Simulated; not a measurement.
# S4K4Mn2, r2SCAN +U: a self-consistent calculation at fixed positions

Program: an electronic-structure code (development build), plane waves with its own PAW datasets. The cell is a known structure type with other elements put in, then strained and with its atoms displaced. It was generated, and needn't be a real material.

## Input

Lengths are in Å, energies in eV and positions fractional. Keys for the starting density, mixing and convergence are left out.

```yaml
crystal:
  lattice:
    - [0.04035, 0.10962, 6.028079]
    - [6.409979, 0.045086, 0.045632]
    - [3.226424, 6.145739, -2.876814]
  atoms:
    - { symbol: S, position: [0.924652, 0.290453, 0.806957] }
    - { symbol: S, position: [0.095619, 0.6751, 0.206603] }
    - { symbol: S, position: [0.588998, 0.104253, 0.190645] }
    - { symbol: S, position: [0.402384, 0.947745, 0.811799] }
    - { symbol: K, position: [0.138284, 0.194481, 0.290571] }
    - { symbol: K, position: [0.830466, 0.83183, 0.70412] }
    - { symbol: K, position: [0.373034, 0.50347, 0.713408] }
    - { symbol: K, position: [0.620467, 0.525384, 0.272972] }
    - { symbol: Mn, position: [0.214991, 0.990552, 0.955519], spin: 4.5 }
    - { symbol: Mn, position: [0.741976, 0.005686, 0.004619], spin: 4.5 }
kpoints:
  mp_grid: { grid: [4, 3, 3], shift: [0.0, 0.5, 0.0] }
magnetization:
  spin_polarized: true
scf:
  occupations: { method: cold, width: 0.1279 }
hamiltonian:
  pseudopotentials: { kind: paw }
  xc: r2scan
  hubbard:
    sites: [{ species: Mn, l: d, u_eff: 5.35 }]
    projectors: all-electron-ortho-atomic
basis:
  ecutwfc: 500
```

## Result

- Free energy: -17608.7523 eV per cell, -1760.8752 eV per atom (its zero depends on the PAW datasets)
- Energy extrapolated to zero smearing: -17608.7523 eV per cell
- Valence electrons: 90
- k-points at the start of the run: 19
- Spin: collinear
- Total spin moment of the cell: about 0.0 μB

Electrons near each atom are the smooth valence density's integral over a sphere (radii in Å: S 1.32, K 1.40, Mn 1.40). The spheres may overlap, only waves up to 11 Å⁻¹ are summed, and the values aren't ionic charges. The spin moments are the program's own, from other spheres that don't overlap.

| Atom | Electrons | Spin moment, μB |
|---|---|---|
| S 1 | 5.59 | 0.01 |
| S 2 | 5.46 | 0.01 |
| S 3 | 5.51 | 0.01 |
| S 4 | 6.01 | 0.00 |
| K 5 | 7.89 | 0.00 |
| K 6 | 7.88 | 0.01 |
| K 7 | 7.87 | 0.00 |
| K 8 | 7.89 | 0.00 |
| Mn 9 | 14.98 | 3.66 |
| Mn 10 | 14.55 | -4.05 |

Long-wave Fourier components of the smooth valence density, as its integral over the cell times exp(-iG·r), in electrons:

| h k l | d, Å | Re | Im |
|---|---|---|---|
| 0 0 1 | 6.175 | 26.6 | 2.84 |
| 0 1 1 | 5.720 | 21.6 | 5.01 |
| 0 1 0 | 5.658 | 23.0 | -0.74 |
| 1 0 0 | 5.494 | 0.33 | 0.14 |
| 1 0 -1 | 5.338 | -1.31 | 0.45 |
| 1 1 0 | 4.419 | 2.61 | 0.38 |
| 1 -1 -1 | 4.361 | -2.78 | -1.64 |
| 1 1 1 | 3.657 | -0.19 | 1.08 |
| 1 -1 0 | 3.591 | 8.42 | 2.78 |
| 1 1 -1 | 3.534 | 4.62 | -0.47 |
| 1 -1 -2 | 3.533 | -14.0 | -0.48 |
| 0 1 2 | 3.485 | 30.8 | 6.70 |
| 1 0 1 | 3.458 | 3.67 | 0.85 |
| 0 1 -1 | 3.443 | 30.2 | -5.35 |

This state isn't known to be the ground state.
